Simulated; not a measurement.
# In2Li4Au2, r2SCAN: a self-consistent calculation at fixed positions

Program: an electronic-structure code (development build), plane waves with its own PAW datasets. The cell is disordered. It was generated, and needn't be a real material.

## Input

Lengths are in Å, energies in eV and positions fractional. Keys for the starting density, mixing and convergence are left out.

```yaml
crystal:
  lattice:
    - [5.010565, 0.675164, 0.491174]
    - [0.032343, 4.690571, 0.344423]
    - [1.052544, 0.655956, 6.360896]
  atoms:
    - { symbol: In, position: [0.06243, 0.682347, 0.565408] }
    - { symbol: In, position: [0.075365, 0.99484, 0.166726] }
    - { symbol: Li, position: [0.49123, 0.641326, 0.753286] }
    - { symbol: Li, position: [0.639958, 0.098964, 0.96099] }
    - { symbol: Au, position: [0.166504, 0.12795, 0.738068] }
    - { symbol: Au, position: [0.782067, 0.254067, 0.512937] }
    - { symbol: Li, position: [0.877718, 0.573281, 0.022734] }
    - { symbol: Li, position: [0.378231, 0.28532, 0.322771] }
kpoints:
  mp_grid: { grid: [4, 4, 3], shift: [0.5, 0.5, 0.5] }
magnetization:
  spin_polarized: false
scf:
  occupations: { method: gaussian, width: 0.1101 }
  lower_state_search: "off"
hamiltonian:
  pseudopotentials: { kind: paw }
  xc: r2scan
basis:
  ecutwfc: 500
```

## Result

- Free energy: -38372.8547 eV per cell, -4796.6068 eV per atom (its zero depends on the PAW datasets)
- Energy extrapolated to zero smearing: -38372.8487 eV per cell
- Valence electrons: 76
- k-points at the start of the run: 24
- Spin: not polarised

Electrons near each atom are the smooth valence density's integral over a sphere (radii in Å: In 1.40, Li 1.40, Au 1.40). The spheres may overlap, only waves up to 11 Å⁻¹ are summed, and the values aren't ionic charges.

| Atom | Electrons |
|---|---|
| In 1 | 11.64 |
| In 2 | 11.62 |
| Li 3 | 2.77 |
| Li 4 | 2.75 |
| Au 5 | 18.02 |
| Au 6 | 17.95 |
| Li 7 | 2.65 |
| Li 8 | 2.82 |

Long-wave Fourier components of the smooth valence density, as its integral over the cell times exp(-iG·r), in electrons:

| h k l | d, Å | Re | Im |
|---|---|---|---|
| 0 0 1 | 6.180 | -18.9 | 13.4 |
| 1 0 0 | 4.866 | 25.8 | -5.19 |
| 0 1 0 | 4.606 | 14.1 | -17.7 |
| 1 0 1 | 4.393 | 1.41 | -6.22 |
| 0 1 1 | 3.972 | 13.0 | 8.15 |
| 1 1 1 | 3.543 | -1.21 | -12.1 |
| 1 1 0 | 3.536 | 15.1 | -9.25 |
| 0 1 -1 | 3.466 | 2.34 | 7.37 |
| 1 0 -1 | 3.430 | -12.5 | -9.64 |
| 1 -1 0 | 3.182 | 1.09 | -10.9 |
| 0 0 2 | 3.090 | 1.70 | -14.1 |
| 1 0 2 | 2.965 | -3.23 | 10.1 |
| 1 -1 1 | 2.908 | 14.3 | 2.10 |
| 1 -1 -1 | 2.756 | 15.8 | -1.38 |

This state isn't known to be the ground state.
